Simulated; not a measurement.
# IS, r2SCAN: a self-consistent calculation at fixed positions

Program: an electronic-structure code (development build), plane waves with its own PAW datasets. The cell is a known structure type with other elements put in, at an estimated volume, with no exact symmetry. It was generated, and needn't be a real material.

## Input

Lengths are in Å, energies in eV and positions fractional. Keys for the starting density, mixing and convergence are left out.

```yaml
crystal:
  lattice:
    - [0.05379728, 3.10694283, 3.06219826]
    - [3.1856608, -0.04257681, 3.15857234]
    - [3.1673373, 3.18499442, -0.02425431]
  atoms:
    - { symbol: I, position: [0.98689, 0.992542, 0.004179] }
    - { symbol: S, position: [0.258647, 0.243192, 0.230248] }
kpoints:
  mp_grid: { grid: [5, 5, 5], shift: [0.0, 0.5, 0.0] }
magnetization:
  spin_polarized: false
scf:
  occupations: { method: fermi_dirac }
  lower_state_search: "off"
hamiltonian:
  pseudopotentials: { kind: paw }
  xc: r2scan
basis:
  ecutwfc: 500
```

## Result

- Free energy: -8431.4775 eV per cell, -4215.7388 eV per atom (its zero depends on the PAW datasets)
- Energy extrapolated to zero smearing: -8431.4501 eV per cell
- Valence electrons: 23
- k-points at the start of the run: 63
- Spin: not polarised

Electrons near each atom are the smooth valence density's integral over a sphere (radii in Å: I 1.40, S 1.32). The spheres may overlap, only waves up to 11 Å⁻¹ are summed, and the values aren't ionic charges.

| Atom | Electrons |
|---|---|
| I 1 | 14.98 |
| S 2 | 5.15 |

Long-wave Fourier components of the smooth valence density, as its integral over the cell times exp(-iG·r), in electrons:

| h k l | d, Å | Re | Im |
|---|---|---|---|
| 0 1 0 | 3.693 | 11.8 | -2.88 |
| 0 0 1 | 3.664 | 12.0 | -3.67 |
| 1 1 1 | 3.627 | 11.1 | 4.52 |
| 1 0 0 | 3.545 | 11.2 | -2.34 |
| 1 0 1 | 3.165 | 7.69 | 0.42 |
| 0 1 1 | 3.149 | 7.71 | -0.29 |
| 1 1 0 | 3.120 | 7.55 | 1.40 |
| 0 1 -1 | 2.266 | 8.76 | 0.45 |
| 1 1 2 | 2.246 | 8.63 | 0.86 |
| 1 2 1 | 2.243 | 8.60 | 1.31 |
| 1 -1 0 | 2.219 | 8.64 | 0.13 |
| 1 0 -1 | 2.191 | 8.38 | 0.57 |
| 2 1 1 | 2.180 | 8.33 | 1.40 |
| 1 0 2 | 1.928 | 6.03 | 0.80 |

This state isn't known to be the ground state.
